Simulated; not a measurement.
# I6Ti2, r2SCAN: a self-consistent calculation at fixed positions

Program: an electronic-structure code (development build), plane waves with its own PAW datasets. The cell is strained, with displaced atoms. It was generated, and needn't be a real material.

## Input

Lengths are in Å, energies in eV and positions fractional. Keys for the starting density, mixing and convergence are left out.

```yaml
crystal:
  lattice:
    - [6.967689, 0.008297, 0.017392]
    - [-3.476659, 5.973952, -0.028227]
    - [0.015854, -0.020559, 6.306432]
  atoms:
    - { symbol: I, position: [0.261677, 0.960925, 0.256859] }
    - { symbol: I, position: [0.356154, 0.332678, 0.74808] }
    - { symbol: I, position: [0.95085, 0.318322, 0.214969] }
    - { symbol: I, position: [0.628661, 0.959102, 0.71171] }
    - { symbol: I, position: [0.644971, 0.678534, 0.283612] }
    - { symbol: I, position: [0.933116, 0.696199, 0.743581] }
    - { symbol: Ti, position: [0.995702, 0.989628, 0.054373] }
    - { symbol: Ti, position: [0.961629, 0.01576, 0.502857] }
kpoints:
  mp_grid: { grid: [3, 3, 3], shift: [0.0, 0.5, 0.5] }
magnetization:
  spin_polarized: false
scf:
  occupations: { method: fermi_dirac }
  lower_state_search: "off"
hamiltonian:
  pseudopotentials: { kind: paw }
  xc: r2scan
basis:
  ecutwfc: 500
```

## Result

- Free energy: -50182.2683 eV per cell, -6272.7835 eV per atom (its zero depends on the PAW datasets)
- Energy extrapolated to zero smearing: -50182.2288 eV per cell
- Valence electrons: 126
- k-points at the start of the run: 14
- Spin: not polarised

Electrons near each atom are the smooth valence density's integral over a sphere (radii in Å: I 1.40, Ti 1.40). The spheres may overlap, only waves up to 11 Å⁻¹ are summed, and the values aren't ionic charges.

| Atom | Electrons |
|---|---|
| I 1 | 15.27 |
| I 2 | 15.11 |
| I 3 | 15.17 |
| I 4 | 15.20 |
| I 5 | 15.20 |
| I 6 | 15.23 |
| Ti 7 | 11.06 |
| Ti 8 | 11.00 |

Long-wave Fourier components of the smooth valence density, as its integral over the cell times exp(-iG·r), in electrons:

| h k l | d, Å | Re | Im |
|---|---|---|---|
| 0 0 1 | 6.306 | -5.42 | -2.92 |
| 1 0 0 | 6.026 | 18.3 | 9.23 |
| 1 -1 0 | 6.014 | 28.4 | -0.86 |
| 0 1 0 | 5.978 | 24.2 | 7.88 |
| 1 -1 1 | 4.369 | 0.27 | 1.49 |
| 1 0 1 | 4.359 | 2.74 | -16.3 |
| 1 0 -1 | 4.355 | 9.00 | 6.19 |
| 0 1 -1 | 4.353 | -2.95 | -1.55 |
| 1 -1 -1 | 4.336 | -6.45 | -8.42 |
| 0 1 1 | 4.324 | -4.69 | -8.09 |
| 2 -1 0 | 3.484 | -20.3 | -6.95 |
| 1 1 0 | 3.463 | -10.1 | -5.75 |
| 1 -2 0 | 3.456 | -15.6 | -4.17 |
| 0 0 2 | 3.153 | -47.0 | -10.3 |

This state isn't known to be the ground state.
